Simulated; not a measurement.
# Cs2NiCoI6, r2SCAN +U: a self-consistent calculation at fixed positions

Program: an electronic-structure code (development build), plane waves with its own PAW datasets. The cell is a crystal's, with a point defect. It was generated, and needn't be a real material.

## Input

Lengths are in Å, energies in eV and positions fractional. Keys for the starting density, mixing and convergence are left out.

```yaml
crystal:
  lattice:
    - [8.172321, -0.095885, 0.013917]
    - [-4.169199, 7.055299, -0.104126]
    - [0.011659, -0.093995, 6.679983]
  atoms:
    - { symbol: Cs, position: [0.31126, 0.669904, 0.724514] }
    - { symbol: Cs, position: [0.697596, 0.369514, 0.260693] }
    - { symbol: Ni, position: [0.995022, 0.997256, 0.976643] }
    - { symbol: Co, position: [0.004365, 0.99248, 0.48101] }
    - { symbol: I, position: [0.20004, 0.337858, 0.292852] }
    - { symbol: I, position: [0.858572, 0.151584, 0.768614] }
    - { symbol: I, position: [0.698924, 0.840247, 0.214055] }
    - { symbol: I, position: [0.8144, 0.642434, 0.761146] }
    - { symbol: I, position: [0.142359, 0.813477, 0.217044] }
    - { symbol: I, position: [0.319808, 0.141397, 0.76221] }
kpoints:
  mp_grid: { grid: [3, 3, 3], shift: [0.5, 0.0, 0.5] }
magnetization:
  spin_polarized: false
scf:
  occupations: { method: fermi_dirac, width: 0.0734 }
  lower_state_search: "off"
hamiltonian:
  pseudopotentials: { kind: paw }
  xc: r2scan
  hubbard:
    projectors: all-electron-ortho-atomic
    sites:
      - { species: Co, l: d, u_eff: 2.97 }
      - { species: Ni, l: d, u_eff: 5.29 }
basis:
  ecutwfc: 500
```

## Result

- Free energy: -67519.7647 eV per cell, -6751.9765 eV per atom (its zero depends on the PAW datasets)
- Energy extrapolated to zero smearing: -67519.7116 eV per cell
- Valence electrons: 155
- k-points at the start of the run: 14
- Spin: not polarised

Electrons near each atom are the smooth valence density's integral over a sphere (radii in Å: Cs 1.40, Ni 1.38, Co 1.39, I 1.40). The spheres may overlap, only waves up to 11 Å⁻¹ are summed, and the values aren't ionic charges.

| Atom | Electrons |
|---|---|
| Cs 1 | 6.68 |
| Cs 2 | 6.67 |
| Ni 3 | 17.34 |
| Co 4 | 16.01 |
| I 5 | 15.11 |
| I 6 | 15.12 |
| I 7 | 15.11 |
| I 8 | 15.12 |
| I 9 | 15.09 |
| I 10 | 15.09 |

Eigenvalues of the Hubbard occupation matrices (for one spin):

- Ni 3 3d: 0.46 0.98 0.99 0.99 0.99
- Co 4 3d: 0.28 0.60 0.99 0.99 0.99

Long-wave Fourier components of the smooth valence density, as its integral over the cell times exp(-iG·r), in electrons:

| h k l | d, Å | Re | Im |
|---|---|---|---|
| 1 -1 0 | 7.131 | 47.1 | -4.23 |
| 0 1 0 | 7.004 | 39.5 | 3.63 |
| 1 0 0 | 6.987 | 46.5 | 0.33 |
| 0 0 1 | 6.678 | 5.84 | 1.60 |
| 1 -1 1 | 4.916 | 10.9 | -4.33 |
| 0 1 -1 | 4.902 | -6.89 | 1.79 |
| 1 0 -1 | 4.855 | 12.9 | 6.55 |
| 1 -1 -1 | 4.834 | -9.93 | -0.05 |
| 1 0 1 | 4.800 | -8.70 | 6.88 |
| 0 1 1 | 4.767 | 21.6 | 10.0 |
| 1 -2 0 | 4.096 | 13.8 | 5.83 |
| 2 -1 0 | 4.085 | 14.4 | 3.30 |
| 1 1 0 | 4.013 | 14.0 | 1.86 |
| 2 -2 0 | 3.566 | -9.22 | 5.65 |

This state isn't known to be the ground state.
